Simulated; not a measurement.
# Si2Ru2Sc, r2SCAN: a self-consistent calculation at fixed positions

Program: an electronic-structure code (development build), plane waves with its own PAW datasets. The cell is a known structure type with other elements put in, then strained and with its atoms displaced. It was generated, and needn't be a real material.

## Input

Lengths are in Å, energies in eV and positions fractional. Keys for the starting density, mixing and convergence are left out.

```yaml
crystal:
  lattice:
    - [0.006676, 3.952163, -0.012423]
    - [3.759891, 0.006676, 0.012515]
    - [1.868032, 1.99456, -4.715195]
  atoms:
    - { symbol: Si, position: [0.318701, 0.440787, 0.216401] }
    - { symbol: Si, position: [0.618877, 0.631952, 0.772966] }
    - { symbol: Ru, position: [0.775165, 0.286513, 0.420586] }
    - { symbol: Ru, position: [0.202198, 0.766347, 0.481253] }
    - { symbol: Sc, position: [0.98902, 0.012519, 0.029901] }
kpoints:
  mp_grid: { grid: [5, 5, 4], shift: [0.0, 0.5, 0.5] }
magnetization:
  spin_polarized: false
scf:
  occupations: { method: fermi_dirac }
  lower_state_search: "off"
hamiltonian:
  pseudopotentials: { kind: paw }
  xc: r2scan
basis:
  ecutwfc: 500
```

## Result

- Free energy: -15201.1162 eV per cell, -3040.2232 eV per atom (its zero depends on the PAW datasets)
- Energy extrapolated to zero smearing: -15201.0663 eV per cell
- Valence electrons: 51
- k-points at the start of the run: 50
- Spin: not polarised

Electrons near each atom are the smooth valence density's integral over a sphere (radii in Å: Si 1.40, Ru 1.40, Sc 1.40). The spheres may overlap, only waves up to 11 Å⁻¹ are summed, and the values aren't ionic charges.

| Atom | Electrons |
|---|---|
| Si 1 | 5.39 |
| Si 2 | 4.16 |
| Ru 3 | 15.93 |
| Ru 4 | 15.86 |
| Sc 5 | 9.76 |

Long-wave Fourier components of the smooth valence density, as its integral over the cell times exp(-iG·r), in electrons:

| h k l | d, Å | Re | Im |
|---|---|---|---|
| 0 0 1 | 4.715 | -15.0 | -9.37 |
| 1 0 1 | 3.653 | 3.39 | -1.97 |
| 1 0 0 | 3.637 | 10.5 | 0.43 |
| 0 1 0 | 3.500 | 3.07 | 0.27 |
| 0 1 1 | 3.485 | 1.86 | -1.82 |
| 1 1 1 | 2.729 | -9.87 | -4.91 |
| 1 -1 0 | 2.719 | -9.81 | -2.54 |
| 1 0 2 | 2.468 | 3.39 | -3.01 |
| 1 0 -1 | 2.453 | -0.48 | 2.98 |
| 0 1 -1 | 2.419 | 8.90 | -1.35 |
| 0 1 2 | 2.404 | 9.35 | -0.23 |
| 1 -1 1 | 2.365 | 18.1 | 7.71 |
| 1 1 0 | 2.362 | 19.1 | -1.38 |
| 1 1 2 | 2.361 | 17.7 | 5.52 |

This state isn't known to be the ground state.
